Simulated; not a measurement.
# La2Fe2As2O2, r2SCAN: a self-consistent calculation at fixed positions

Program: an electronic-structure code (development build), plane waves with its own PAW datasets. The cell is strained, with displaced atoms. It was generated, and needn't be a real material.

## Input

Lengths are in Å, energies in eV and positions fractional. Keys for the starting density, mixing and convergence are left out.

```yaml
crystal:
  lattice:
    - [4.025916, -0.011287, -0.011052]
    - [-0.011287, 4.043731, 0.024119]
    - [-0.02394, 0.052245, 8.755725]
  atoms:
    - { symbol: La, position: [0.262095, 0.240982, 0.134949] }
    - { symbol: La, position: [0.753636, 0.763795, 0.854383] }
    - { symbol: Fe, position: [0.741125, 0.246617, 0.50127] }
    - { symbol: Fe, position: [0.247928, 0.75246, 0.503662] }
    - { symbol: As, position: [0.25943, 0.244218, 0.649061] }
    - { symbol: As, position: [0.742739, 0.737714, 0.34939] }
    - { symbol: O, position: [0.768524, 0.251478, 0.998429] }
    - { symbol: O, position: [0.260074, 0.751717, 0.996061] }
kpoints:
  mp_grid: { grid: [5, 5, 2], shift: [0.0, 0.0, 0.5] }
magnetization:
  spin_polarized: true
scf:
  occupations: { method: fermi_dirac }
hamiltonian:
  pseudopotentials: { kind: paw }
  xc: r2scan
basis:
  ecutwfc: 500
```

## Result

- Free energy: -32377.8269 eV per cell, -4047.2284 eV per atom (its zero depends on the PAW datasets)
- Energy extrapolated to zero smearing: -32377.7723 eV per cell
- Valence electrons: 96
- k-points at the start of the run: 25
- Spin: collinear
- Total spin moment of the cell: about 0.0 μB

Electrons near each atom are the smooth valence density's integral over a sphere (radii in Å: La 1.40, Fe 1.40, As 1.40, O 0.95). The spheres may overlap, only waves up to 11 Å⁻¹ are summed, and the values aren't ionic charges. The spin moments are the program's own, from other spheres that don't overlap.

| Atom | Electrons | Spin moment, μB |
|---|---|---|
| La 1 | 8.29 | 0.00 |
| La 2 | 8.28 | 0.00 |
| Fe 3 | 15.70 | 2.65 |
| Fe 4 | 15.69 | -2.67 |
| As 5 | 14.46 | 0.00 |
| As 6 | 14.39 | 0.00 |
| O 7 | 5.76 | -0.01 |
| O 8 | 5.76 | 0.01 |

Long-wave Fourier components of the smooth valence density, as its integral over the cell times exp(-iG·r), in electrons:

| h k l | d, Å | Re | Im |
|---|---|---|---|
| 0 0 1 | 8.755 | -23.4 | 1.00 |
| 0 0 2 | 4.378 | 27.6 | -0.70 |
| 0 1 0 | 4.043 | 0.88 | -0.04 |
| 1 0 0 | 4.026 | -1.86 | -0.02 |
| 0 1 1 | 3.688 | 10.1 | 1.02 |
| 1 0 -1 | 3.665 | -9.03 | -0.48 |
| 0 1 -1 | 3.654 | -9.53 | -1.38 |
| 1 0 1 | 3.650 | 11.7 | 0.09 |
| 0 1 2 | 2.988 | -26.3 | -1.71 |
| 1 0 -2 | 2.971 | 27.1 | -1.26 |
| 1 0 2 | 2.955 | -26.8 | -0.21 |
| 0 1 -2 | 2.953 | 26.9 | 0.28 |
| 0 0 3 | 2.918 | -1.26 | 1.11 |
| 1 -1 0 | 2.861 | -4.13 | -1.50 |

This state isn't known to be the ground state.
